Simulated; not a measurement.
# F5NaMnCs2, r2SCAN +U: a self-consistent calculation at fixed positions

Program: an electronic-structure code (development build), plane waves with its own PAW datasets. The cell is a crystal's, with a point defect. It was generated, and needn't be a real material.

## Input

Lengths are in Å, energies in eV and positions fractional. Keys for the starting density, mixing and convergence are left out.

```yaml
crystal:
  lattice:
    - [-0.226515, 4.290103, 4.40098]
    - [4.157011, -0.084754, 4.259218]
    - [4.244741, 4.236071, -0.172484]
  atoms:
    - { symbol: F, position: [0.235803, 0.7794, 0.234349] }
    - { symbol: F, position: [0.224438, 0.776928, 0.78803] }
    - { symbol: F, position: [0.783286, 0.179141, 0.799734] }
    - { symbol: F, position: [0.239527, 0.169272, 0.808243] }
    - { symbol: F, position: [0.793126, 0.80378, 0.190247] }
    - { symbol: Na, position: [0.517598, 0.471425, 0.480853] }
    - { symbol: Mn, position: [0.005737, 0.979554, 0.014742] }
    - { symbol: Cs, position: [0.253761, 0.240916, 0.247458] }
    - { symbol: Cs, position: [0.754502, 0.777886, 0.726363] }
kpoints:
  mp_grid: { grid: [4, 4, 4], shift: [0.0, 0.5, 0.0] }
magnetization:
  spin_polarized: false
scf:
  occupations: { method: fermi_dirac }
  lower_state_search: "off"
hamiltonian:
  pseudopotentials: { kind: paw }
  xc: r2scan
  hubbard: { projectors: atomic, sites: [{ species: Mn, l: d, u_eff: 4.65 }] }
total_charge: 2
basis:
  ecutwfc: 500
```

## Result

- Free energy: -20827.1007 eV per cell, -2314.1223 eV per atom (its zero depends on the PAW datasets)
- Energy extrapolated to zero smearing: -20827.0261 eV per cell
- Valence electrons: 75
- k-points at the start of the run: 32
- Spin: not polarised

Electrons near each atom are the smooth valence density's integral over a sphere (radii in Å: F 0.96, Na 1.40, Mn 1.40, Cs 1.40). The spheres may overlap, only waves up to 11 Å⁻¹ are summed, and the values aren't ionic charges.

| Atom | Electrons |
|---|---|
| F 1 | 6.66 |
| F 2 | 6.65 |
| F 3 | 6.67 |
| F 4 | 6.66 |
| F 5 | 6.72 |
| Na 6 | 8.12 |
| Mn 7 | 15.48 |
| Cs 8 | 6.64 |
| Cs 9 | 6.63 |

Eigenvalues of the Hubbard occupation matrices (for one spin):

- Mn 7 3d: 0.22 0.31 0.48 0.77 0.99

Long-wave Fourier components of the smooth valence density, as its integral over the cell times exp(-iG·r), in electrons:

| h k l | d, Å | Re | Im |
|---|---|---|---|
| 1 0 0 | 5.177 | 10.0 | -6.60 |
| 0 0 1 | 5.089 | 12.9 | 4.09 |
| 0 1 0 | 4.960 | 16.4 | 7.59 |
| 1 1 1 | 4.830 | 9.14 | 4.85 |
| 1 1 0 | 4.408 | 17.3 | 3.51 |
| 0 1 1 | 4.304 | 28.1 | 6.32 |
| 1 0 1 | 4.304 | 15.7 | -1.74 |
| 1 0 -1 | 3.197 | 20.2 | -2.41 |
| 1 -1 0 | 3.094 | 18.4 | -5.36 |
| 0 1 -1 | 3.093 | 11.2 | -0.76 |
| 2 1 1 | 3.066 | 7.55 | 1.77 |
| 1 1 2 | 2.995 | 17.7 | 5.63 |
| 1 2 1 | 2.974 | 18.8 | 5.94 |
| 2 1 0 | 2.702 | -3.94 | -3.42 |

This state isn't known to be the ground state.
